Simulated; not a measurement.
# Cu2F2, r2SCAN: a self-consistent calculation at fixed positions

Program: an electronic-structure code (development build), plane waves with its own PAW datasets. The cell is a known structure type with other elements put in, at an estimated volume. It was generated, and needn't be a real material.

## Input

Lengths are in Å, energies in eV and positions fractional. Keys for the starting density, mixing and convergence are left out.

```yaml
crystal:
  lattice:
    - [2.44606128, 1.79262225, 0.0]
    - [2.44606128, -1.79262225, 0.0]
    - [0.88453512, 0.0, -5.29716049]
  atoms:
    - { symbol: Cu, position: [0.5, 0.0, 0.0] }
    - { symbol: Cu, position: [0.0, 0.5, 0.5] }
    - { symbol: F, position: [0.416, 0.584, 0.75] }
    - { symbol: F, position: [0.584, 0.416, 0.25] }
kpoints:
  mp_grid: { grid: [6, 6, 4], shift: [0.5, 0.5, 0.0] }
magnetization:
  spin_polarized: false
scf:
  occupations: { method: fermi_dirac, width: 0.0662 }
  lower_state_search: "off"
hamiltonian:
  pseudopotentials: { kind: paw }
  xc: r2scan
basis:
  ecutwfc: 500
```

## Result

- Free energy: -14880.0639 eV per cell, -3720.0160 eV per atom (its zero depends on the PAW datasets)
- Energy extrapolated to zero smearing: -14880.0554 eV per cell
- Valence electrons: 52
- k-points at the start of the run: 45
- Spin: not polarised

Electrons near each atom are the smooth valence density's integral over a sphere (radii in Å: Cu 1.40, F 0.96). The spheres may overlap, only waves up to 11 Å⁻¹ are summed, and the values aren't ionic charges.

| Atom | Electrons |
|---|---|
| Cu 1 | 18.59 |
| Cu 2 | 18.59 |
| F 3 | 6.76 |
| F 4 | 6.76 |

Long-wave Fourier components of the smooth valence density, as its integral over the cell times exp(-iG·r), in electrons:

| h k l | d, Å | Re | Im |
|---|---|---|---|
| 0 1 0 | 2.878 | -9.14 | 0.00 |
| 1 0 0 | 2.878 | -9.14 | 0.00 |
| 0 0 2 | 2.649 | 17.4 | 0.00 |
| 0 1 1 | 2.640 | 22.4 | 0.00 |
| 1 0 1 | 2.640 | -22.4 | 0.00 |
| 1 0 -1 | 2.431 | -31.1 | 0.00 |
| 0 1 -1 | 2.431 | 31.1 | 0.00 |
| 1 1 0 | 2.413 | -16.7 | 0.00 |
| 1 0 2 | 2.052 | 7.10 | 0.00 |
| 0 1 2 | 2.052 | 7.10 | 0.00 |
| 1 1 2 | 1.951 | -30.5 | 0.00 |
| 0 1 -2 | 1.860 | 6.38 | 0.00 |
| 1 0 -2 | 1.860 | 6.38 | 0.00 |
| 1 -1 0 | 1.793 | -17.6 | 0.00 |

This state isn't known to be the ground state.
